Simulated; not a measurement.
# H4F4O4, r2SCAN: a self-consistent calculation at fixed positions

Program: an electronic-structure code (development build), plane waves with its own PAW datasets. The cell is a known structure type with other elements put in, at an estimated volume. It was generated, and needn't be a real material.

## Input

Lengths are in Å, energies in eV and positions fractional. Keys for the starting density, mixing and convergence are left out.

```yaml
crystal:
  lattice:
    - [4.48916, 0.0, 0.0]
    - [0.0, 4.471783, 0.0]
    - [-0.768231, 0.0, 4.494347]
  atoms:
    - { symbol: H, position: [0.30785, 0.02654, 0.21255] }
    - { symbol: H, position: [0.69215, 0.52654, 0.28745] }
    - { symbol: H, position: [0.69215, 0.97346, 0.78745] }
    - { symbol: H, position: [0.30785, 0.47346, 0.71255] }
    - { symbol: F, position: [0.45597, 0.7531, 0.48786] }
    - { symbol: F, position: [0.54403, 0.2531, 0.01214] }
    - { symbol: F, position: [0.54403, 0.2469, 0.51214] }
    - { symbol: F, position: [0.45597, 0.7469, 0.98786] }
    - { symbol: O, position: [0.05622, 0.32448, 0.34253] }
    - { symbol: O, position: [0.94378, 0.82448, 0.15747] }
    - { symbol: O, position: [0.94378, 0.67552, 0.65747] }
    - { symbol: O, position: [0.05622, 0.17552, 0.84253] }
kpoints:
  mp_grid: { grid: [4, 4, 4], shift: [0.0, 0.0, 0.0] }
magnetization:
  spin_polarized: false
scf:
  occupations: { method: fermi_dirac, width: 0.0183 }
  lower_state_search: "off"
hamiltonian:
  pseudopotentials: { kind: paw }
  xc: r2scan
basis:
  ecutwfc: 500
```

## Result

- Free energy: -5541.7091 eV per cell, -461.8091 eV per atom (its zero depends on the PAW datasets)
- Energy extrapolated to zero smearing: -5541.7015 eV per cell
- Valence electrons: 56
- k-points at the start of the run: 30
- Spin: not polarised

Electrons near each atom are the smooth valence density's integral over a sphere (radii in Å: H 0.66, F 0.96, O 0.95). The spheres may overlap, only waves up to 11 Å⁻¹ are summed, and the values aren't ionic charges.

| Atom | Electrons |
|---|---|
| H 1 | 0.29 |
| H 2 | 0.29 |
| H 3 | 0.29 |
| H 4 | 0.29 |
| F 5 | 6.56 |
| F 6 | 6.56 |
| F 7 | 6.56 |
| F 8 | 6.56 |
| O 9 | 5.13 |
| O 10 | 5.13 |
| O 11 | 5.13 |
| O 12 | 5.13 |

Long-wave Fourier components of the smooth valence density, as its integral over the cell times exp(-iG·r), in electrons:

| h k l | d, Å | Re | Im |
|---|---|---|---|
| 1 0 0 | 4.425 | -5.80 | 0.00 |
| 0 1 1 | 3.170 | 4.23 | 0.00 |
| 0 1 -1 | 3.170 | 4.23 | 0.00 |
| 1 1 0 | 3.145 | 0.50 | 0.00 |
| 1 -1 0 | 3.145 | -0.50 | 0.00 |
| 1 1 -1 | 2.735 | 2.99 | 0.00 |
| 1 -1 -1 | 2.735 | 2.99 | 0.00 |
| 1 1 1 | 2.443 | 4.45 | 0.00 |
| 1 -1 1 | 2.443 | 4.45 | 0.00 |
| 0 0 2 | 2.247 | 11.4 | 0.00 |
| 0 2 0 | 2.236 | -24.4 | 0.00 |
| 2 0 0 | 2.212 | 23.9 | 0.00 |
| 1 0 -2 | 2.156 | -24.8 | 0.00 |
| 0 1 2 | 2.008 | 6.97 | 0.00 |

This state isn't known to be the ground state.
